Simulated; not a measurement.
# Pd4Sb4Yb4, a composed functional: a self-consistent calculation at fixed positions

Program: an electronic-structure code (development build), plane waves with its own PAW datasets. The cell is a crystal's, with a point defect. It was generated, and needn't be a real material.

## Input

Lengths are in Å, energies in eV and positions fractional. Keys for the starting density, mixing and convergence are left out.

```yaml
crystal:
  lattice:
    - [6.967092, 4.171708, 0.020054]
    - [-2.217781, 3.990566, 0.030832]
    - [-0.008982, 0.05415, 7.171948]
  atoms:
    - { symbol: Pd, position: [0.17583, 0.462367, 0.061926] }
    - { symbol: Pd, position: [0.645227, 0.080153, 0.067215] }
    - { symbol: Pd, position: [0.343438, 0.000419, 0.525189] }
    - { symbol: Sb, position: [0.812423, 0.537308, 0.545829] }
    - { symbol: Yb, position: [0.028601, 0.058096, 0.273478] }
    - { symbol: Yb, position: [0.474479, 0.535117, 0.262992] }
    - { symbol: Yb, position: [0.982485, 0.959991, 0.754379] }
    - { symbol: Yb, position: [0.495739, 0.464549, 0.750384] }
    - { symbol: Pd, position: [0.120372, 0.519907, 0.472579] }
    - { symbol: Sb, position: [0.669074, 0.013398, 0.466917] }
    - { symbol: Sb, position: [0.357174, 0.977935, 0.981246] }
    - { symbol: Sb, position: [0.836352, 0.511638, 0.973815] }
kpoints:
  mp_grid: { grid: [3, 4, 3], shift: [0.0, 0.0, 0.5] }
magnetization:
  spin_polarized: false
scf:
  occupations: { method: gaussian, width: 0.0812 }
  lower_state_search: "off"
hamiltonian:
  pseudopotentials: { kind: paw }
  xc: { exchange: { pbe: 0.65, slater: 0.35 }, correlation: pbe }
basis:
  ecutwfc: 420
```

## Result

- Free energy: -108032.3497 eV per cell, -9002.6958 eV per atom (its zero depends on the PAW datasets)
- Energy extrapolated to zero smearing: -108032.3366 eV per cell
- Valence electrons: 228
- k-points at the start of the run: 19
- Spin: not polarised

Electrons near each atom are the smooth valence density's integral over a sphere (radii in Å: Pd 1.40, Sb 1.40, Yb 1.40). The spheres may overlap, only waves up to 11 Å⁻¹ are summed, and the values aren't ionic charges.

| Atom | Electrons |
|---|---|
| Pd 1 | 17.34 |
| Pd 2 | 17.44 |
| Pd 3 | 17.24 |
| Sb 4 | 13.48 |
| Yb 5 | 22.14 |
| Yb 6 | 22.13 |
| Yb 7 | 22.12 |
| Yb 8 | 22.11 |
| Pd 9 | 17.35 |
| Sb 10 | 13.42 |
| Sb 11 | 13.32 |
| Sb 12 | 13.23 |

Long-wave Fourier components of the smooth valence density, as its integral over the cell times exp(-iG·r), in electrons:

| h k l | d, Å | Re | Im |
|---|---|---|---|
| 1 0 0 | 8.116 | -2.95 | -7.49 |
| 0 0 1 | 7.171 | -6.01 | -8.22 |
| 1 0 1 | 5.387 | -16.1 | 2.75 |
| 1 0 -1 | 5.361 | 4.67 | 1.24 |
| 0 1 0 | 4.563 | -2.09 | -6.83 |
| 2 0 0 | 4.058 | 35.9 | -2.73 |
| 1 1 0 | 4.033 | 20.6 | 7.04 |
| 1 -1 0 | 3.924 | 17.9 | 1.09 |
| 0 1 1 | 3.874 | -10.5 | -9.43 |
| 0 1 -1 | 3.826 | 5.24 | -9.01 |
| 0 0 2 | 3.586 | 9.10 | -5.25 |
| 2 0 1 | 3.539 | -29.4 | 3.55 |
| 1 1 1 | 3.538 | -0.65 | 8.64 |
| 2 0 -1 | 3.525 | 20.9 | -2.89 |

This state isn't known to be the ground state.
